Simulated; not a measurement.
# Ta2Li2O4H8, a composed functional: a self-consistent calculation at fixed positions

Program: an electronic-structure code (development build), plane waves with its own PAW datasets. The cell is a known structure type with other elements put in, at an estimated volume. It was generated, and needn't be a real material.

## Input

Lengths are in Å, energies in eV and positions fractional. Keys for the starting density, mixing and convergence are left out.

```yaml
crystal:
  lattice:
    - [4.879333, 0.0, 0.0]
    - [2.389728, 5.635326, 0.0]
    - [1.005551, 2.763793, 5.498456]
  atoms:
    - { symbol: Ta, position: [0.25309, 0.13252, 0.22338] }
    - { symbol: Ta, position: [0.74691, 0.86748, 0.77662] }
    - { symbol: Li, position: [0.297, 0.406, 0.48] }
    - { symbol: Li, position: [0.703, 0.594, 0.52] }
    - { symbol: O, position: [0.985, 0.7067, 0.308] }
    - { symbol: O, position: [0.015, 0.2933, 0.692] }
    - { symbol: O, position: [0.606, 0.4825, 0.3072] }
    - { symbol: O, position: [0.394, 0.5175, 0.6928] }
    - { symbol: H, position: [0.979161, 0.710554, 0.167861] }
    - { symbol: H, position: [0.020839, 0.289446, 0.832139] }
    - { symbol: H, position: [0.071801, 0.81468, 0.287168] }
    - { symbol: H, position: [0.928199, 0.18532, 0.712832] }
    - { symbol: H, position: [0.564661, 0.62891, 0.172618] }
    - { symbol: H, position: [0.435339, 0.37109, 0.827382] }
    - { symbol: H, position: [0.72709, 0.363156, 0.263887] }
    - { symbol: H, position: [0.27291, 0.636844, 0.736113] }
kpoints:
  mp_grid: { grid: [4, 4, 4], shift: [0.5, 0.0, 0.5] }
magnetization:
  spin_polarized: false
scf:
  occupations: { method: cold, width: 0.0164 }
  lower_state_search: "off"
hamiltonian:
  pseudopotentials: { kind: paw }
  xc: { exchange: slater, correlation: pbe }
basis:
  ecutwfc: 420
```

## Result

- Free energy: -21887.7810 eV per cell, -1367.9863 eV per atom (its zero depends on the PAW datasets)
- Energy extrapolated to zero smearing: -21887.7807 eV per cell
- Valence electrons: 64
- k-points at the start of the run: 32
- Spin: not polarised

Electrons near each atom are the smooth valence density's integral over a sphere (radii in Å: Ta 1.40, Li 1.40, O 0.95, H 0.66). The spheres may overlap, only waves up to 11 Å⁻¹ are summed, and the values aren't ionic charges.

| Atom | Electrons |
|---|---|
| Ta 1 | 10.78 |
| Ta 2 | 10.78 |
| Li 3 | 4.66 |
| Li 4 | 4.66 |
| O 5 | 6.19 |
| O 6 | 6.19 |
| O 7 | 6.19 |
| O 8 | 6.19 |
| H 9 | 1.35 |
| H 10 | 1.35 |
| H 11 | 1.36 |
| H 12 | 1.36 |
| H 13 | 1.36 |
| H 14 | 1.36 |
| H 15 | 1.35 |
| H 16 | 1.35 |

Long-wave Fourier components of the smooth valence density, as its integral over the cell times exp(-iG·r), in electrons:

| h k l | d, Å | Re | Im |
|---|---|---|---|
| 0 0 1 | 5.498 | -8.29 | 0.00 |
| 0 1 0 | 5.035 | -6.16 | 0.00 |
| 0 1 1 | 4.995 | 6.64 | 0.00 |
| 1 0 0 | 4.490 | 1.68 | 0.00 |
| 1 1 0 | 4.185 | -7.31 | 0.00 |
| 1 1 1 | 4.083 | -9.62 | 0.00 |
| 1 0 -1 | 3.526 | 8.02 | 0.00 |
| 1 0 1 | 3.431 | -7.30 | 0.00 |
| 0 1 -1 | 3.087 | 9.17 | 0.00 |
| 0 1 2 | 3.059 | -8.60 | 0.00 |
| 1 2 1 | 2.963 | 0.95 | 0.00 |
| 1 -1 -1 | 2.894 | 21.3 | 0.00 |
| 1 1 -1 | 2.882 | 1.77 | 0.00 |
| 1 -1 0 | 2.875 | 16.4 | 0.00 |

This state isn't known to be the ground state.
